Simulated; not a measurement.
# SnRb2I6, PBE: a self-consistent calculation at fixed positions

Program: an electronic-structure code (development build), plane waves with its own PAW datasets. The cell is strained, with displaced atoms. It was generated, and needn't be a real material.

## Input

Lengths are in Å, energies in eV and positions fractional. Keys for the starting density, mixing and convergence are left out.

```yaml
crystal:
  lattice:
    - [0.100183, 5.795247, 5.804207]
    - [5.771899, -0.012476, 5.916866]
    - [5.658199, 5.794206, 0.101224]
  atoms:
    - { symbol: Sn, position: [0.025505, 0.015995, 0.984193] }
    - { symbol: Rb, position: [0.226002, 0.269862, 0.288394] }
    - { symbol: Rb, position: [0.790151, 0.760177, 0.738542] }
    - { symbol: I, position: [0.766621, 0.220961, 0.277427] }
    - { symbol: I, position: [0.192593, 0.802211, 0.222217] }
    - { symbol: I, position: [0.215853, 0.752128, 0.819126] }
    - { symbol: I, position: [0.773577, 0.240444, 0.752806] }
    - { symbol: I, position: [0.254645, 0.199318, 0.728035] }
    - { symbol: I, position: [0.731802, 0.764686, 0.271705] }
kpoints:
  mp_grid: { grid: [3, 3, 3], shift: [0.5, 0.5, 0.5] }
magnetization:
  spin_polarized: false
scf:
  occupations: { method: fermi_dirac }
  lower_state_search: "off"
hamiltonian:
  pseudopotentials: { kind: paw }
  xc: pbe
basis:
  ecutwfc: 420
```

## Result

- Free energy: -57640.2855 eV per cell, -6404.4762 eV per atom (its zero depends on the PAW datasets)
- Energy extrapolated to zero smearing: -57640.2844 eV per cell
- Valence electrons: 134
- k-points at the start of the run: 14
- Spin: not polarised

Electrons near each atom are the smooth valence density's integral over a sphere (radii in Å: Sn 1.40, Rb 1.40, I 1.40). The spheres may overlap, only waves up to 11 Å⁻¹ are summed, and the values aren't ionic charges.

| Atom | Electrons |
|---|---|
| Sn 1 | 12.76 |
| Rb 2 | 7.44 |
| Rb 3 | 7.43 |
| I 4 | 15.13 |
| I 5 | 15.34 |
| I 6 | 15.26 |
| I 7 | 15.13 |
| I 8 | 15.29 |
| I 9 | 15.12 |

Long-wave Fourier components of the smooth valence density, as the integral over the cell of the density times exp(-iG·r), in electrons:

| h k l | d, Å | Re | Im |
|---|---|---|---|
| 0 1 0 | 6.740 | 26.5 | -0.90 |
| 1 1 1 | 6.721 | 26.6 | -0.54 |
| 1 0 0 | 6.565 | 25.0 | -0.86 |
| 0 0 1 | 6.563 | 12.2 | 0.25 |
| 1 1 0 | 5.807 | 27.0 | -2.31 |
| 1 0 1 | 5.801 | 28.3 | -9.74 |
| 0 1 1 | 5.662 | 26.6 | 9.98 |
| 1 2 1 | 4.132 | -1.03 | -12.4 |
| 0 1 -1 | 4.108 | -4.44 | 9.65 |
| 2 1 1 | 4.100 | -2.10 | -17.5 |
| 1 -1 0 | 4.057 | -1.33 | -6.44 |
| 1 1 2 | 4.047 | -2.91 | 7.46 |
| 1 0 -1 | 3.980 | -2.37 | -10.9 |
| 1 2 0 | 3.533 | 3.64 | -5.23 |

This state isn't known to be the ground state.
